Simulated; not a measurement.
# Fe2F4, a composed functional: a self-consistent calculation at fixed positions

Program: an electronic-structure code (development build), plane waves with its own PAW datasets. The cell is a known structure type with other elements put in, at an estimated volume. It was generated, and needn't be a real material.

## Input

Lengths are in Å, energies in eV and positions fractional. Keys for the starting density, mixing and convergence are left out.

```yaml
crystal:
  lattice:
    - [2.435089, 2.435089, 4.870178]
    - [4.870178, 2.435089, 2.435089]
    - [2.435089, 4.870178, 2.435089]
  atoms:
    - { symbol: Fe, position: [0.0, 0.0, 0.0], spin: 4.0 }
    - { symbol: Fe, position: [0.5, 0.5, 0.5], spin: -4.0 }
    - { symbol: F, position: [0.125, 0.125, 0.125] }
    - { symbol: F, position: [0.625, 0.625, 0.625] }
    - { symbol: F, position: [0.375, 0.375, 0.375] }
    - { symbol: F, position: [0.875, 0.875, 0.875] }
kpoints:
  mp_grid: { grid: [6, 6, 6], shift: [0.0, 0.0, 0.0] }
magnetization:
  spin_polarized: true
scf:
  occupations: { method: tetrahedron }
hamiltonian:
  pseudopotentials: { kind: paw }
  xc: { exchange: r2scan, correlation: pbesol }
basis:
  ecutwfc: 500
```

## Result

- Free energy: -12227.3412 eV per cell, -2037.8902 eV per atom (its zero depends on the PAW datasets)
- Valence electrons: 60
- k-points at the start of the run: 112 (the crystal's symmetry wasn't imposed)
- Spin: collinear
- Total spin moment of the cell: about 0.0 μB

Electrons near each atom are the smooth valence density's integral over a sphere (radii in Å: Fe 1.40, F 0.96). The spheres may overlap, only waves up to 11 Å⁻¹ are summed, and the values aren't ionic charges. The spin moments are the program's own, from other spheres that don't overlap.

| Atom | Electrons | Spin moment, μB |
|---|---|---|
| Fe 1 | 15.43 | 3.51 |
| Fe 2 | 15.43 | -3.51 |
| F 3 | 6.84 | -0.05 |
| F 4 | 6.84 | 0.05 |
| F 5 | 6.84 | 0.05 |
| F 6 | 6.84 | -0.05 |

Long-wave Fourier components of the smooth valence density, as the integral over the cell of the density times exp(-iG·r), in electrons:

| h k l | d, Å | Re | Im |
|---|---|---|---|
| 0 1 1 | 2.812 | 21.9 | 0.00 |
| 1 0 1 | 2.812 | 21.9 | 0.00 |
| 1 1 0 | 2.812 | 21.9 | 0.00 |
| 2 2 2 | 2.812 | 21.9 | 0.00 |
| 2 1 1 | 2.435 | 0.93 | 0.00 |
| 1 1 2 | 2.435 | 0.50 | 0.00 |
| 1 2 1 | 2.435 | 0.50 | 0.00 |
| 0 1 -1 | 1.722 | 27.6 | 0.00 |
| 1 -1 0 | 1.722 | 28.1 | 0.00 |
| 1 0 -1 | 1.722 | 28.1 | 0.00 |
| 3 2 3 | 1.722 | 28.1 | 0.00 |
| 2 3 3 | 1.722 | 27.6 | 0.00 |
| 3 3 2 | 1.722 | 28.1 | 0.00 |
| 2 3 1 | 1.468 | 11.6 | 0.00 |

This state isn't known to be the ground state.
